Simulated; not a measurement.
# Ta4O10, r2SCAN: a self-consistent calculation at fixed positions

Program: an electronic-structure code (development build), plane waves with its own PAW datasets. The cell is strained, with displaced atoms. It was generated, and needn't be a real material.

## Input

Lengths are in Å, energies in eV and positions fractional. Keys for the starting density, mixing and convergence are left out.

```yaml
crystal:
  lattice:
    - [6.72594104, 2.42515092, 0.04940939]
    - [6.78485919, -2.58034928, 0.08440028]
    - [1.38316587, 0.02208815, -5.53291643]
  atoms:
    - { symbol: Ta, position: [0.38351497, 0.89333965, 0.73121096] }
    - { symbol: Ta, position: [0.09112982, 0.63390631, 0.764055] }
    - { symbol: Ta, position: [0.61005638, 0.11042419, 0.27606882] }
    - { symbol: Ta, position: [0.89354517, 0.3867616, 0.25408304] }
    - { symbol: O, position: [0.10549023, 0.89443517, 0.75671319] }
    - { symbol: O, position: [0.90518588, 0.09318022, 0.25454475] }
    - { symbol: O, position: [0.42809889, 0.34854352, 0.00454312] }
    - { symbol: O, position: [0.65230672, 0.57283076, 0.49042518] }
    - { symbol: O, position: [0.57939192, 0.64622642, 0.98443265] }
    - { symbol: O, position: [0.32303991, 0.45512619, 0.50928931] }
    - { symbol: O, position: [0.73921356, 0.85894685, 0.63783063] }
    - { symbol: O, position: [0.12072689, 0.28304208, 0.84750357] }
    - { symbol: O, position: [0.27525359, 0.11559642, 0.35602835] }
    - { symbol: O, position: [0.86919283, 0.72853975, 0.14263586] }
kpoints:
  mp_grid: { grid: [4, 4, 3], shift: [0.5, 0.0, 0.5] }
magnetization:
  spin_polarized: false
scf:
  occupations: { method: gaussian, width: 0.2355 }
  lower_state_search: "off"
hamiltonian:
  pseudopotentials: { kind: paw }
  xc: r2scan
basis:
  ecutwfc: 500
```

## Result

- Free energy: -45477.5305 eV per cell, -3248.3950 eV per atom (its zero depends on the PAW datasets)
- Energy extrapolated to zero smearing: -45477.5305 eV per cell
- Valence electrons: 112
- k-points at the start of the run: 24
- Spin: not polarised

Electrons near each atom are the smooth valence density's integral over a sphere (radii in Å: Ta 1.40, O 0.95). The spheres may overlap, only waves up to 11 Å⁻¹ are summed, and the values aren't ionic charges.

| Atom | Electrons |
|---|---|
| Ta 1 | 11.61 |
| Ta 2 | 11.95 |
| Ta 3 | 11.37 |
| Ta 4 | 11.91 |
| O 5 | 5.78 |
| O 6 | 5.70 |
| O 7 | 5.76 |
| O 8 | 5.96 |
| O 9 | 5.79 |
| O 10 | 5.87 |
| O 11 | 5.80 |
| O 12 | 5.69 |
| O 13 | 5.77 |
| O 14 | 5.72 |

Long-wave Fourier components of the smooth valence density, as its integral over the cell times exp(-iG·r), in electrons:

| h k l | d, Å | Re | Im |
|---|---|---|---|
| 1 1 0 | 6.568 | -10.7 | -0.20 |
| 0 0 1 | 5.546 | -2.35 | 0.51 |
| 1 1 1 | 4.828 | 0.33 | 1.11 |
| 0 1 0 | 4.717 | -0.91 | 2.46 |
| 1 0 0 | 4.637 | 1.05 | 0.17 |
| 1 1 -1 | 3.821 | 0.59 | 0.62 |
| 1 0 1 | 3.736 | 26.3 | 0.62 |
| 0 1 1 | 3.726 | -28.2 | -0.48 |
| 0 1 -1 | 3.474 | 19.4 | 0.39 |
| 1 0 -1 | 3.402 | -18.7 | -0.89 |
| 1 2 0 | 3.338 | 1.75 | -0.09 |
| 2 2 0 | 3.284 | -28.8 | 0.81 |
| 2 1 0 | 3.254 | 2.50 | -0.02 |
| 2 2 1 | 3.168 | 1.79 | -0.36 |

This state isn't known to be the ground state.
